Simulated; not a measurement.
# LaO, r2SCAN: a self-consistent calculation at fixed positions

Program: an electronic-structure code (development build), plane waves with its own PAW datasets. The cell is a known structure type with other elements put in, at an estimated volume. It was generated, and needn't be a real material.

## Input

Lengths are in Å, energies in eV and positions fractional. Keys for the starting density, mixing and convergence are left out.

```yaml
crystal:
  lattice:
    - [0.0, 2.584252, 2.584252]
    - [2.584252, 0.0, 2.584252]
    - [2.584252, 2.584252, 0.0]
  atoms:
    - { symbol: La, position: [0.0, 0.0, 0.0] }
    - { symbol: O, position: [0.5, 0.5, 0.5] }
kpoints:
  mp_grid: { grid: [6, 6, 6], shift: [0.0, 0.0, 0.0] }
magnetization:
  spin_polarized: false
scf:
  occupations: { method: fermi_dirac }
  lower_state_search: "off"
hamiltonian:
  pseudopotentials: { kind: paw }
  xc: r2scan
basis:
  ecutwfc: 500
```

## Result

- Free energy: -6836.8199 eV per cell, -3418.4100 eV per atom (its zero depends on the PAW datasets)
- Energy extrapolated to zero smearing: -6836.8114 eV per cell
- Valence electrons: 17
- k-points at the start of the run: 16
- Spin: not polarised

Electrons near each atom are the smooth valence density's integral over a sphere (radii in Å: La 1.40, O 0.95). The spheres may overlap, only waves up to 11 Å⁻¹ are summed, and the values aren't ionic charges.

| Atom | Electrons |
|---|---|
| La 1 | 8.32 |
| O 2 | 5.67 |

Long-wave Fourier components of the smooth valence density, as its integral over the cell times exp(-iG·r), in electrons:

| h k l | d, Å | Re | Im |
|---|---|---|---|
| 0 0 1 | 2.984 | -0.53 | 0.00 |
| 0 1 0 | 2.984 | -0.53 | 0.00 |
| 1 0 0 | 2.984 | -0.53 | 0.00 |
| 1 1 1 | 2.984 | -0.53 | 0.00 |
| 0 1 1 | 2.584 | 7.07 | 0.00 |
| 1 0 1 | 2.584 | 7.07 | 0.00 |
| 1 1 0 | 2.584 | 7.07 | 0.00 |
| 1 2 1 | 1.827 | 3.52 | 0.00 |
| 2 1 1 | 1.827 | 3.52 | 0.00 |
| 0 1 -1 | 1.827 | 3.52 | 0.00 |
| 1 0 -1 | 1.827 | 3.52 | 0.00 |
| 1 1 2 | 1.827 | 3.52 | 0.00 |
| 1 -1 0 | 1.827 | 3.52 | 0.00 |
| 0 1 2 | 1.558 | -1.68 | 0.00 |

This state isn't known to be the ground state.
